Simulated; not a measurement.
# Nb6Ga2, a composed functional: a self-consistent calculation at fixed positions

Program: an electronic-structure code (development build), plane waves with its own PAW datasets. The cell is strained, with displaced atoms. It was generated, and needn't be a real material.

## Input

Lengths are in Å, energies in eV and positions fractional. Keys for the starting density, mixing and convergence are left out.

```yaml
crystal:
  lattice:
    - [5.29613, 0.003401, -0.007176]
    - [0.003401, 5.293801, -0.006898]
    - [-0.007176, -0.006898, 5.266359]
  atoms:
    - { symbol: Nb, position: [0.254283, 0.98585, 0.478784] }
    - { symbol: Nb, position: [0.505625, 0.766126, 0.982364] }
    - { symbol: Nb, position: [0.736192, 0.013508, 0.50453] }
    - { symbol: Nb, position: [0.527513, 0.251029, 0.0053] }
    - { symbol: Nb, position: [0.006588, 0.499476, 0.75063] }
    - { symbol: Nb, position: [0.000184, 0.509572, 0.246125] }
    - { symbol: Ga, position: [0.98962, 0.997051, 0.959276] }
    - { symbol: Ga, position: [0.488152, 0.500759, 0.527064] }
kpoints:
  mp_grid: { grid: [4, 4, 4], shift: [0.0, 0.0, 0.5] }
magnetization:
  spin_polarized: false
scf:
  occupations: { method: fermi_dirac }
  lower_state_search: "off"
hamiltonian:
  pseudopotentials: { kind: paw }
  xc: { exchange: { rpw86: 0.84, pbe: 0.16 }, correlation: pbe }
basis:
  ecutwfc: 420
```

## Result

- Free energy: -35133.5885 eV per cell, -4391.6986 eV per atom (its zero depends on the PAW datasets)
- Energy extrapolated to zero smearing: -35133.4078 eV per cell
- Valence electrons: 104
- k-points at the start of the run: 32
- Spin: not polarised

Electrons near each atom are the smooth valence density's integral over a sphere (radii in Å: Nb 1.40, Ga 1.40). The spheres may overlap, only waves up to 11 Å⁻¹ are summed, and the values aren't ionic charges.

| Atom | Electrons |
|---|---|
| Nb 1 | 11.36 |
| Nb 2 | 11.39 |
| Nb 3 | 11.40 |
| Nb 4 | 11.39 |
| Nb 5 | 11.38 |
| Nb 6 | 11.34 |
| Ga 7 | 12.26 |
| Ga 8 | 12.24 |

Long-wave Fourier components of the smooth valence density, as its integral over the cell times exp(-iG·r), in electrons:

| h k l | d, Å | Re | Im |
|---|---|---|---|
| 1 0 0 | 5.296 | -1.03 | 1.58 |
| 0 1 0 | 5.294 | 0.93 | 0.85 |
| 0 0 1 | 5.266 | 0.12 | 4.54 |
| 1 1 0 | 3.747 | 4.30 | 2.37 |
| 1 -1 0 | 3.742 | -0.95 | 1.20 |
| 1 0 -1 | 3.739 | 5.42 | 2.89 |
| 0 1 -1 | 3.738 | 4.34 | -0.03 |
| 1 0 1 | 3.729 | 3.33 | 3.30 |
| 0 1 1 | 3.729 | 3.13 | 0.08 |
| 1 1 -1 | 3.058 | -0.22 | -3.63 |
| 1 -1 -1 | 3.050 | 3.09 | -4.22 |
| 1 -1 1 | 3.050 | -3.03 | 3.67 |
| 1 1 1 | 3.047 | -0.77 | 3.71 |
| 2 0 0 | 2.648 | 28.2 | -1.22 |

This state isn't known to be the ground state.
